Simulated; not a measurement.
# K2Cu2S8Er4, BLYP: a self-consistent calculation at fixed positions

Program: an electronic-structure code (development build), plane waves with its own PAW datasets. The cell is a known structure type with other elements put in, at an estimated volume. It was generated, and needn't be a real material.

## Input

Lengths are in Å, energies in eV and positions fractional. Keys for the starting density, mixing and convergence are left out.

```yaml
crystal:
  lattice:
    - [3.920661, 0.0, 0.0]
    - [1.96033, -6.637484, 0.0]
    - [0.0, 0.0, -13.589294]
  atoms:
    - { symbol: K, position: [0.10995, 0.7801, 0.75] }
    - { symbol: K, position: [0.89005, 0.2199, 0.25] }
    - { symbol: Cu, position: [0.8373, 0.3254, 0.75] }
    - { symbol: Cu, position: [0.1627, 0.6746, 0.25] }
    - { symbol: S, position: [0.26409, 0.47182, 0.38983] }
    - { symbol: S, position: [0.73591, 0.52818, 0.88983] }
    - { symbol: S, position: [0.73591, 0.52818, 0.61017] }
    - { symbol: S, position: [0.26409, 0.47182, 0.11017] }
    - { symbol: Er, position: [0.3659, 0.2682, 0.93681] }
    - { symbol: Er, position: [0.6341, 0.7318, 0.43681] }
    - { symbol: Er, position: [0.6341, 0.7318, 0.06319] }
    - { symbol: Er, position: [0.3659, 0.2682, 0.56319] }
    - { symbol: S, position: [0.43255, 0.1349, 0.75] }
    - { symbol: S, position: [0.56745, 0.8651, 0.25] }
    - { symbol: S, position: [0.0, 0.0, 0.0] }
    - { symbol: S, position: [0.0, 0.0, 0.5] }
kpoints:
  mp_grid: { grid: [5, 3, 2], shift: [0.5, 0.0, 0.0] }
magnetization:
  spin_polarized: false
scf:
  occupations: { method: fermi_dirac, width: 0.0466 }
  lower_state_search: "off"
hamiltonian:
  pseudopotentials: { kind: paw }
  xc: blyp
basis:
  ecutwfc: 420
```

## Result

- Free energy: -72067.0683 eV per cell, -4504.1918 eV per atom (its zero depends on the PAW datasets)
- Energy extrapolated to zero smearing: -72066.7449 eV per cell
- Valence electrons: 192
- k-points at the start of the run: 16
- Spin: not polarised

Electrons near each atom are the smooth valence density's integral over a sphere (radii in Å: K 1.40, Cu 1.40, S 1.32, Er 1.40). The spheres may overlap, only waves up to 11 Å⁻¹ are summed, and the values aren't ionic charges.

| Atom | Electrons |
|---|---|
| K 1 | 7.86 |
| K 2 | 7.86 |
| Cu 3 | 18.73 |
| Cu 4 | 18.73 |
| S 5 | 5.46 |
| S 6 | 5.46 |
| S 7 | 5.46 |
| S 8 | 5.46 |
| Er 9 | 20.03 |
| Er 10 | 20.03 |
| Er 11 | 20.03 |
| Er 12 | 20.03 |
| S 13 | 5.48 |
| S 14 | 5.48 |
| S 15 | 5.38 |
| S 16 | 5.38 |

Long-wave Fourier components of the smooth valence density, as its integral over the cell times exp(-iG·r), in electrons:

| h k l | d, Å | Re | Im |
|---|---|---|---|
| 0 0 2 | 6.795 | 8.25 | 0.00 |
| 0 1 0 | 6.638 | -25.5 | 0.00 |
| 0 1 1 | 5.964 | 51.4 | 0.00 |
| 0 1 -1 | 5.964 | -51.4 | 0.00 |
| 0 1 2 | 4.748 | 6.79 | 0.00 |
| 0 1 -2 | 4.748 | 6.79 | 0.00 |
| 1 0 0 | 3.760 | -18.5 | 0.00 |
| 1 1 0 | 3.760 | -18.5 | 0.00 |
| 0 1 3 | 3.741 | 36.5 | 0.00 |
| 0 1 -3 | 3.741 | -36.5 | 0.00 |
| 1 0 1 | 3.624 | -6.60 | 0.00 |
| 1 0 -1 | 3.624 | 6.60 | 0.00 |
| 1 1 1 | 3.624 | 6.60 | 0.00 |
| 1 1 -1 | 3.624 | -6.60 | 0.00 |

This state isn't known to be the ground state.
